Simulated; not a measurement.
# Ti2Se2, PBE with spin-orbit coupling: a self-consistent calculation at fixed positions

Program: an electronic-structure code (development build), plane waves with its own PAW datasets. The cell is a known structure type with other elements put in, at an estimated volume. It was generated, and needn't be a real material.

## Input

Lengths are in Å, energies in eV and positions fractional. Keys for the starting density, mixing and convergence are left out.

```yaml
crystal:
  lattice:
    - [1.916589, 3.319628, 0.0]
    - [-1.916589, 3.319628, 0.0]
    - [0.0, 0.0, 5.610397]
  atoms:
    - { symbol: Ti, position: [0.0, 0.0, 0.0], spin: 1, spin_axis: [0.0, 0.0, 1.0] }
    - { symbol: Ti, position: [0.0, 0.0, 0.5], spin: -1, spin_axis: [0.0, 0.0, 1.0] }
    - { symbol: Se, position: [0.3333, 0.3334, 0.25] }
    - { symbol: Se, position: [0.6666, 0.6667, 0.75] }
kpoints:
  mp_grid: { grid: [5, 5, 3], shift: [0.0, 0.0, 0.5] }
magnetization:
  noncollinear: true
  spin_orbit: true
scf:
  occupations: { method: fermi_dirac, width: 0.0211 }
hamiltonian:
  pseudopotentials: { kind: paw_fr }
  xc: pbe
basis:
  ecutwfc: 420
```

## Result

- Free energy: -15941.7418 eV per cell, -3985.4355 eV per atom (its zero depends on the PAW datasets)
- Energy extrapolated to zero smearing: -15941.7400 eV per cell
- Valence electrons: 56
- k-points at the start of the run: 27
- Spin: spinor wavefunctions
- Total spin moment of the cell: about (0.0, 0.0, 0.0) μB

Electrons near each atom are the smooth valence density's integral over a sphere (radii in Å: Ti 1.40, Se 1.40). The spheres may overlap, only waves up to 11 Å⁻¹ are summed, and the values aren't ionic charges. The spin moments are the program's own, under a smooth weight round each atom that overlaps its neighbours', so an atom can show some of a neighbour's spin and they needn't add up to the total.

| Atom | Electrons | Spin moment (x, y, z), μB |
|---|---|---|
| Ti 1 | 11.04 | 0.00, 0.00, 0.11 |
| Ti 2 | 11.04 | 0.00, 0.00, -0.11 |
| Se 3 | 15.32 | 0.00, 0.00, 0.00 |
| Se 4 | 15.32 | 0.00, 0.00, 0.00 |

Long-wave Fourier components of the smooth valence density, as its integral over the cell times exp(-iG·r), in electrons:

| h k l | d, Å | Re | Im |
|---|---|---|---|
| 0 1 0 | 3.320 | 4.25 | 0.00 |
| 1 0 0 | 3.320 | 4.25 | 0.00 |
| 1 1 0 | 3.320 | 4.26 | 0.00 |
| 0 1 1 | 2.857 | -18.2 | 0.01 |
| 0 1 -1 | 2.857 | 18.2 | -0.01 |
| 1 0 1 | 2.857 | -18.2 | -0.01 |
| 1 0 -1 | 2.857 | 18.2 | 0.01 |
| 1 1 1 | 2.857 | 18.2 | 0.00 |
| 1 1 -1 | 2.857 | -18.2 | 0.00 |
| 0 0 2 | 2.805 | -7.20 | 0.00 |
| 0 1 2 | 2.143 | 18.8 | 0.00 |
| 0 1 -2 | 2.143 | 18.8 | 0.00 |
| 1 0 2 | 2.143 | 18.8 | 0.00 |
| 1 0 -2 | 2.143 | 18.8 | 0.00 |

This state isn't known to be the ground state.
